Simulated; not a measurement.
# Tl4Zr2S6, PBE: a self-consistent calculation at fixed positions

Program: an electronic-structure code (development build), plane waves with its own PAW datasets. The cell matches entry 7019865 of the Crystallography Open Database, at 0.982 times its volume per atom.

## Input

Lengths are in Å, energies in eV and positions fractional. Keys for the starting density, mixing and convergence are left out.

```yaml
crystal:
  lattice:
    - [7.868061, 0.0, 0.0]
    - [0.0, 3.742346, 0.0]
    - [-1.32889, 0.0, 10.126678]
  atoms:
    - { symbol: Tl, position: [0.06374, 0.25, 0.66029] }
    - { symbol: Tl, position: [0.93626, 0.75, 0.33971] }
    - { symbol: Tl, position: [0.75009, 0.25, 0.00227] }
    - { symbol: Tl, position: [0.24991, 0.75, 0.99773] }
    - { symbol: Zr, position: [0.41111, 0.25, 0.33548] }
    - { symbol: Zr, position: [0.58889, 0.75, 0.66452] }
    - { symbol: S, position: [0.1362, 0.25, 0.1927] }
    - { symbol: S, position: [0.8638, 0.75, 0.8073] }
    - { symbol: S, position: [0.4565, 0.25, 0.7868] }
    - { symbol: S, position: [0.5435, 0.75, 0.2132] }
    - { symbol: S, position: [0.6888, 0.25, 0.51506] }
    - { symbol: S, position: [0.3112, 0.75, 0.48494] }
kpoints:
  mp_grid: { grid: [3, 5, 2], shift: [0.0, 0.5, 0.5] }
magnetization:
  spin_polarized: false
scf:
  occupations: { method: fermi_dirac }
  lower_state_search: "off"
hamiltonian:
  pseudopotentials: { kind: paw }
  xc: pbe
basis:
  ecutwfc: 420
```

## Result

- Free energy: -59568.6305 eV per cell, -4964.0525 eV per atom (its zero depends on the PAW datasets)
- Energy extrapolated to zero smearing: -59568.6298 eV per cell
- Valence electrons: 112
- k-points at the start of the run: 9
- Spin: not polarised

Electrons near each atom are the smooth valence density's integral over a sphere (radii in Å: Tl 1.40, Zr 1.40, S 1.32). The spheres may overlap, only waves up to 11 Å⁻¹ are summed, and the values aren't ionic charges.

| Atom | Electrons |
|---|---|
| Tl 1 | 11.17 |
| Tl 2 | 11.17 |
| Tl 3 | 11.18 |
| Tl 4 | 11.18 |
| Zr 5 | 10.02 |
| Zr 6 | 10.02 |
| S 7 | 5.35 |
| S 8 | 5.35 |
| S 9 | 5.37 |
| S 10 | 5.37 |
| S 11 | 5.42 |
| S 12 | 5.42 |

Long-wave Fourier components of the smooth valence density, as the integral over the cell of the density times exp(-iG·r), in electrons:

| h k l | d, Å | Re | Im |
|---|---|---|---|
| 0 0 1 | 10.127 | -4.67 | 0.00 |
| 1 0 0 | 7.801 | -3.77 | 0.00 |
| 1 0 -1 | 6.610 | 8.64 | 0.00 |
| 1 0 1 | 5.824 | -5.05 | 0.00 |
| 0 0 2 | 5.063 | -3.14 | 0.00 |
| 1 0 -2 | 4.524 | -0.63 | 0.00 |
| 1 0 2 | 4.015 | -0.89 | 0.00 |
| 2 0 0 | 3.901 | 1.15 | 0.00 |
| 2 0 -1 | 3.810 | -32.0 | 0.00 |
| 0 1 1 | 3.510 | 2.43 | 0.00 |
| 0 1 -1 | 3.510 | -2.43 | 0.00 |
| 2 0 1 | 3.491 | -8.14 | 0.00 |
| 0 0 3 | 3.376 | 28.3 | 0.00 |
| 1 1 0 | 3.374 | 1.86 | 0.00 |

This state isn't known to be the ground state.
